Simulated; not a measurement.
# I12Cs4Te2, r2SCAN: a self-consistent calculation at fixed positions

Program: an electronic-structure code (development build), plane waves with its own PAW datasets. The cell is strained, with displaced atoms. It was generated, and needn't be a real material.

## Input

Lengths are in Å, energies in eV and positions fractional. Keys for the starting density, mixing and convergence are left out.

```yaml
crystal:
  lattice:
    - [-5.717805, 0.009408, 5.754929]
    - [5.747066, -0.019525, 5.78419]
    - [-0.028933, 11.365139, -0.010117]
  atoms:
    - { symbol: I, position: [0.240876, 0.743491, 0.490593] }
    - { symbol: I, position: [0.740007, 0.251572, 0.012834] }
    - { symbol: I, position: [0.983836, 0.007126, 0.23169] }
    - { symbol: I, position: [0.492352, 0.497246, 0.740654] }
    - { symbol: I, position: [0.240333, 0.755519, 0.997146] }
    - { symbol: I, position: [0.740572, 0.251109, 0.499214] }
    - { symbol: I, position: [0.024518, 0.988397, 0.739684] }
    - { symbol: I, position: [0.44982, 0.447836, 0.256866] }
    - { symbol: I, position: [0.254306, 0.275743, 0.005227] }
    - { symbol: I, position: [0.740186, 0.737938, 0.485998] }
    - { symbol: I, position: [0.268352, 0.280401, 0.511636] }
    - { symbol: I, position: [0.743538, 0.759098, 0.009953] }
    - { symbol: Cs, position: [0.032182, 0.495363, 0.247428] }
    - { symbol: Cs, position: [0.494694, 0.949316, 0.765531] }
    - { symbol: Cs, position: [0.009994, 0.520723, 0.758635] }
    - { symbol: Cs, position: [0.510679, 0.007125, 0.247069] }
    - { symbol: Te, position: [0.991083, 0.005832, 0.0064] }
    - { symbol: Te, position: [0.489222, 0.48758, 0.491145] }
kpoints:
  mp_grid: { grid: [3, 3, 2], shift: [0.0, 0.5, 0.5] }
magnetization:
  spin_polarized: false
scf:
  occupations: { method: fermi_dirac, width: 0.1477 }
  lower_state_search: "off"
hamiltonian:
  pseudopotentials: { kind: paw }
  xc: r2scan
basis:
  ecutwfc: 500
```

## Result

- Free energy: -127083.6918 eV per cell, -7060.2051 eV per atom (its zero depends on the PAW datasets)
- Energy extrapolated to zero smearing: -127083.6814 eV per cell
- Valence electrons: 272
- k-points at the start of the run: 9
- Spin: not polarised

Electrons near each atom are the smooth valence density's integral over a sphere (radii in Å: I 1.40, Cs 1.40, Te 1.40). The spheres may overlap, only waves up to 11 Å⁻¹ are summed, and the values aren't ionic charges.

| Atom | Electrons |
|---|---|
| I 1 | 15.12 |
| I 2 | 15.11 |
| I 3 | 15.20 |
| I 4 | 15.14 |
| I 5 | 15.13 |
| I 6 | 15.12 |
| I 7 | 15.11 |
| I 8 | 15.19 |
| I 9 | 15.09 |
| I 10 | 15.14 |
| I 11 | 15.26 |
| I 12 | 15.11 |
| Cs 13 | 6.70 |
| Cs 14 | 6.68 |
| Cs 15 | 6.67 |
| Cs 16 | 6.69 |
| Te 17 | 13.99 |
| Te 18 | 14.18 |

Long-wave Fourier components of the smooth valence density, as the integral over the cell of the density times exp(-iG·r), in electrons:

| h k l | d, Å | Re | Im |
|---|---|---|---|
| 0 0 1 | 11.365 | 0.66 | -5.19 |
| 0 1 0 | 8.154 | -5.68 | -3.29 |
| 1 0 0 | 8.112 | -3.51 | -8.22 |
| 0 1 -1 | 6.640 | 41.5 | 1.48 |
| 1 0 1 | 6.610 | 34.4 | 1.66 |
| 0 1 1 | 6.610 | 25.9 | -0.04 |
| 1 0 -1 | 6.595 | 28.1 | 2.18 |
| 1 1 0 | 5.769 | 57.6 | 21.0 |
| 1 -1 0 | 5.732 | 58.7 | 3.77 |
| 0 0 2 | 5.683 | 58.8 | -5.99 |
| 1 1 -1 | 5.148 | -13.9 | -4.35 |
| 1 1 1 | 5.141 | 9.73 | -0.49 |
| 1 -1 1 | 5.129 | 2.96 | 2.23 |
| 1 -1 -1 | 5.108 | -6.66 | 3.92 |

This state isn't known to be the ground state.
